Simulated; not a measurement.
# Ir6Sn4B2, BLYP: a self-consistent calculation at fixed positions

Program: an electronic-structure code (development build), plane waves with its own PAW datasets. The cell is a crystal's, with a point defect. It was generated, and needn't be a real material.

## Input

Lengths are in Å, energies in eV and positions fractional. Keys for the starting density, mixing and convergence are left out.

```yaml
crystal:
  lattice:
    - [6.637325, 0.003723, -0.003413]
    - [-3.315438, 5.805511, -0.061759]
    - [-0.002896, -0.062187, 5.528427]
  atoms:
    - { symbol: Ir, position: [0.259832, 0.000259, 0.259938] }
    - { symbol: Ir, position: [0.74678, 0.760057, 0.743197] }
    - { symbol: Ir, position: [0.987679, 0.257147, 0.255608] }
    - { symbol: Ir, position: [0.2534, 0.008931, 0.742438] }
    - { symbol: Ir, position: [0.756203, 0.762216, 0.258318] }
    - { symbol: Ir, position: [0.012534, 0.27322, 0.743888] }
    - { symbol: Sn, position: [0.656533, 0.319414, 0.503615] }
    - { symbol: Sn, position: [0.967455, 0.585964, 7.4e-05] }
    - { symbol: Sn, position: [0.591728, 0.98867, 0.007285] }
    - { symbol: Sn, position: [0.427989, 0.416132, 0.987195] }
    - { symbol: B, position: [0.003498, 0.005159, 0.003028] }
    - { symbol: B, position: [0.99187, 0.000651, 0.512384] }
kpoints:
  mp_grid: { grid: [3, 3, 3], shift: [0.5, 0.0, 0.5] }
magnetization:
  spin_polarized: false
scf:
  occupations: { method: methfessel_paxton, width: 0.0668 }
  lower_state_search: "off"
hamiltonian:
  pseudopotentials: { kind: paw }
  xc: blyp
basis:
  ecutwfc: 420
```

## Result

- Free energy: -96238.2866 eV per cell, -8019.8572 eV per atom (its zero depends on the PAW datasets)
- Energy extrapolated to zero smearing: -96238.2871 eV per cell
- Valence electrons: 164
- k-points at the start of the run: 14
- Spin: not polarised

Electrons near each atom are the smooth valence density's integral over a sphere (radii in Å: Ir 1.40, Sn 1.40, B 1.15). The spheres may overlap, only waves up to 11 Å⁻¹ are summed, and the values aren't ionic charges.

| Atom | Electrons |
|---|---|
| Ir 1 | 16.15 |
| Ir 2 | 16.32 |
| Ir 3 | 16.16 |
| Ir 4 | 16.23 |
| Ir 5 | 16.31 |
| Ir 6 | 16.16 |
| Sn 7 | 12.31 |
| Sn 8 | 12.49 |
| Sn 9 | 12.51 |
| Sn 10 | 12.44 |
| B 11 | 3.25 |
| B 12 | 3.41 |

Long-wave Fourier components of the smooth valence density, as its integral over the cell times exp(-iG·r), in electrons:

| h k l | d, Å | Re | Im |
|---|---|---|---|
| 0 1 0 | 5.806 | 19.7 | -10.5 |
| 1 0 0 | 5.765 | 17.5 | 13.4 |
| 1 -1 0 | 5.760 | 18.3 | -9.88 |
| 0 0 1 | 5.527 | 18.9 | 0.79 |
| 0 1 -1 | 4.048 | -5.48 | 12.2 |
| 1 0 -1 | 4.014 | -5.16 | -4.50 |
| 1 -1 1 | 4.008 | -1.27 | 10.3 |
| 1 -1 -1 | 3.968 | -1.05 | 4.23 |
| 1 0 1 | 3.966 | -0.39 | -5.64 |
| 0 1 1 | 3.960 | -3.05 | 6.91 |
| 1 1 0 | 3.345 | -24.9 | -26.0 |
| 1 -2 0 | 3.342 | -17.8 | -29.3 |
| 2 -1 0 | 3.319 | -23.4 | 26.4 |
| 0 2 0 | 2.903 | -5.80 | 12.0 |

This state isn't known to be the ground state.
